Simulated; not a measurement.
# S8P2Ag6, r2SCAN: a self-consistent calculation at fixed positions

Program: an electronic-structure code (development build), plane waves with its own PAW datasets. The cell is a known structure type with other elements put in, at an estimated volume. It was generated, and needn't be a real material.

## Input

Lengths are in Å, energies in eV and positions fractional. Keys for the starting density, mixing and convergence are left out.

```yaml
crystal:
  lattice:
    - [7.386276, 0.0, 0.0]
    - [0.0, 6.397789, 0.0]
    - [0.0, 0.0, 6.127852]
  atoms:
    - { symbol: S, position: [0.5, 0.35974, 0.13075] }
    - { symbol: S, position: [0.0, 0.64026, 0.63075] }
    - { symbol: S, position: [0.2565, 0.13423, 0.63259] }
    - { symbol: S, position: [0.2435, 0.86577, 0.13259] }
    - { symbol: S, position: [0.7435, 0.13423, 0.63259] }
    - { symbol: S, position: [0.7565, 0.86577, 0.13259] }
    - { symbol: P, position: [0.5, 0.67035, 0.9906] }
    - { symbol: P, position: [0.0, 0.32965, 0.4906] }
    - { symbol: Ag, position: [0.5, 0.35189, 0.49937] }
    - { symbol: Ag, position: [0.0, 0.64811, 0.99937] }
    - { symbol: S, position: [0.5, 0.68123, 0.65521] }
    - { symbol: S, position: [0.0, 0.31877, 0.15521] }
    - { symbol: Ag, position: [0.2536, 0.17207, 0.9864] }
    - { symbol: Ag, position: [0.2464, 0.82793, 0.4864] }
    - { symbol: Ag, position: [0.7464, 0.17207, 0.9864] }
    - { symbol: Ag, position: [0.7536, 0.82793, 0.4864] }
kpoints:
  mp_grid: { grid: [3, 3, 3], shift: [0.5, 0.0, 0.5] }
magnetization:
  spin_polarized: false
scf:
  occupations: { method: fermi_dirac }
  lower_state_search: "off"
hamiltonian:
  pseudopotentials: { kind: paw }
  xc: r2scan
basis:
  ecutwfc: 500
```

## Result

- Free energy: -54384.0027 eV per cell, -3399.0002 eV per atom (its zero depends on the PAW datasets)
- Energy extrapolated to zero smearing: -54383.9843 eV per cell
- Valence electrons: 172
- k-points at the start of the run: 8
- Spin: not polarised

Electrons near each atom are the smooth valence density's integral over a sphere (radii in Å: S 1.32, P 1.39, Ag 1.40). The spheres may overlap, only waves up to 11 Å⁻¹ are summed, and the values aren't ionic charges.

| Atom | Electrons |
|---|---|
| S 1 | 5.69 |
| S 2 | 5.69 |
| S 3 | 5.74 |
| S 4 | 5.74 |
| S 5 | 5.74 |
| S 6 | 5.74 |
| P 7 | 4.73 |
| P 8 | 4.73 |
| Ag 9 | 18.44 |
| Ag 10 | 18.44 |
| S 11 | 5.78 |
| S 12 | 5.78 |
| Ag 13 | 18.73 |
| Ag 14 | 18.73 |
| Ag 15 | 18.73 |
| Ag 16 | 18.73 |

Long-wave Fourier components of the smooth valence density, as its integral over the cell times exp(-iG·r), in electrons:

| h k l | d, Å | Re | Im |
|---|---|---|---|
| 0 1 0 | 6.398 | 10.8 | 0.00 |
| 1 1 0 | 4.836 | 0.00 | 20.7 |
| 1 -1 0 | 4.836 | 0.00 | -20.7 |
| 1 0 1 | 4.716 | 23.5 | -1.67 |
| 1 0 -1 | 4.716 | 23.5 | 1.67 |
| 0 1 1 | 4.425 | 2.59 | -24.6 |
| 0 1 -1 | 4.425 | -2.59 | -24.6 |
| 1 1 1 | 3.796 | -13.9 | -1.04 |
| 1 1 -1 | 3.796 | -13.9 | 1.04 |
| 1 -1 1 | 3.796 | -13.9 | -1.04 |
| 1 -1 -1 | 3.796 | -13.9 | 1.04 |
| 2 0 0 | 3.693 | -24.0 | 0.00 |
| 0 2 0 | 3.199 | -45.0 | 0.00 |
| 2 1 0 | 3.199 | -56.0 | 0.00 |

This state isn't known to be the ground state.
